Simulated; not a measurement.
# W2Cu2O8, PBE: a self-consistent calculation at fixed positions

Program: an electronic-structure code (development build), plane waves with its own PAW datasets. The cell matches entry 4000808 of the Crystallography Open Database, at 0.998 times its volume per atom.

## Input

Lengths are in Å, energies in eV and positions fractional. Keys for the starting density, mixing and convergence are left out.

```yaml
crystal:
  lattice:
    - [4.69141002, 0.0, 0.0]
    - [0.71726113, 5.78323453, 0.0]
    - [-0.20318452, -0.11531176, 4.86666591]
  atoms:
    - { symbol: W, position: [0.02109, 0.17346, 0.25401], spin: 1.0 }
    - { symbol: W, position: [0.97891, 0.82654, 0.74599], spin: -1.0 }
    - { symbol: Cu, position: [0.4956, 0.6596, 0.2456], spin: 1.0 }
    - { symbol: Cu, position: [0.5044, 0.3404, 0.7544], spin: -1.0 }
    - { symbol: O, position: [0.251, 0.3543, 0.426] }
    - { symbol: O, position: [0.749, 0.6457, 0.574] }
    - { symbol: O, position: [0.217, 0.8825, 0.43] }
    - { symbol: O, position: [0.783, 0.1175, 0.57] }
    - { symbol: O, position: [0.734, 0.3803, 0.096] }
    - { symbol: O, position: [0.266, 0.6197, 0.904] }
    - { symbol: O, position: [0.783, 0.9075, 0.053] }
    - { symbol: O, position: [0.217, 0.0925, 0.947] }
kpoints:
  mp_grid: { grid: [4, 3, 4], shift: [0.5, 0.5, 0.0] }
magnetization:
  spin_polarized: true
scf:
  occupations: { method: fermi_dirac, width: 0.0154 }
hamiltonian:
  pseudopotentials: { kind: paw }
  xc: pbe
basis:
  ecutwfc: 420
```

## Result

- Free energy: -38558.5706 eV per cell, -3213.2142 eV per atom (its zero depends on the PAW datasets)
- Energy extrapolated to zero smearing: -38558.5706 eV per cell
- Valence electrons: 114
- k-points at the start of the run: 24
- Spin: collinear
- Total spin moment of the cell: about 0.0 μB

Electrons near each atom are the smooth valence density's integral over a sphere (radii in Å: W 1.40, Cu 1.40, O 0.95). The spheres may overlap, only waves up to 11 Å⁻¹ are summed, and the values aren't ionic charges. The spin moments are the program's own, from other spheres that don't overlap.

| Atom | Electrons | Spin moment, μB |
|---|---|---|
| W 1 | 13.70 | -0.01 |
| W 2 | 13.70 | 0.01 |
| Cu 3 | 18.87 | 0.58 |
| Cu 4 | 18.87 | -0.58 |
| O 5 | 5.79 | -0.05 |
| O 6 | 5.79 | 0.05 |
| O 7 | 5.79 | 0.05 |
| O 8 | 5.79 | -0.05 |
| O 9 | 5.77 | -0.01 |
| O 10 | 5.77 | 0.01 |
| O 11 | 5.79 | 0.00 |
| O 12 | 5.79 | 0.00 |

Long-wave Fourier components of the smooth valence density, as its integral over the cell times exp(-iG·r), in electrons:

| h k l | d, Å | Re | Im |
|---|---|---|---|
| 0 1 0 | 5.782 | -5.60 | 0.00 |
| 0 0 1 | 4.867 | 0.10 | 0.00 |
| 1 0 0 | 4.652 | -9.94 | 0.00 |
| 1 1 0 | 3.862 | 27.9 | 0.00 |
| 0 1 -1 | 3.767 | -8.16 | 0.00 |
| 0 1 1 | 3.680 | 8.21 | 0.00 |
| 1 0 -1 | 3.429 | 0.96 | 0.00 |
| 1 -1 0 | 3.426 | 28.7 | 0.00 |
| 1 0 1 | 3.300 | -4.61 | 0.00 |
| 1 1 -1 | 3.098 | 40.9 | 0.00 |
| 1 1 1 | 2.957 | -34.7 | 0.00 |
| 0 2 0 | 2.891 | -17.2 | 0.00 |
| 1 -1 -1 | 2.821 | -32.6 | 0.00 |
| 1 -1 1 | 2.783 | 31.4 | 0.00 |

This state isn't known to be the ground state.
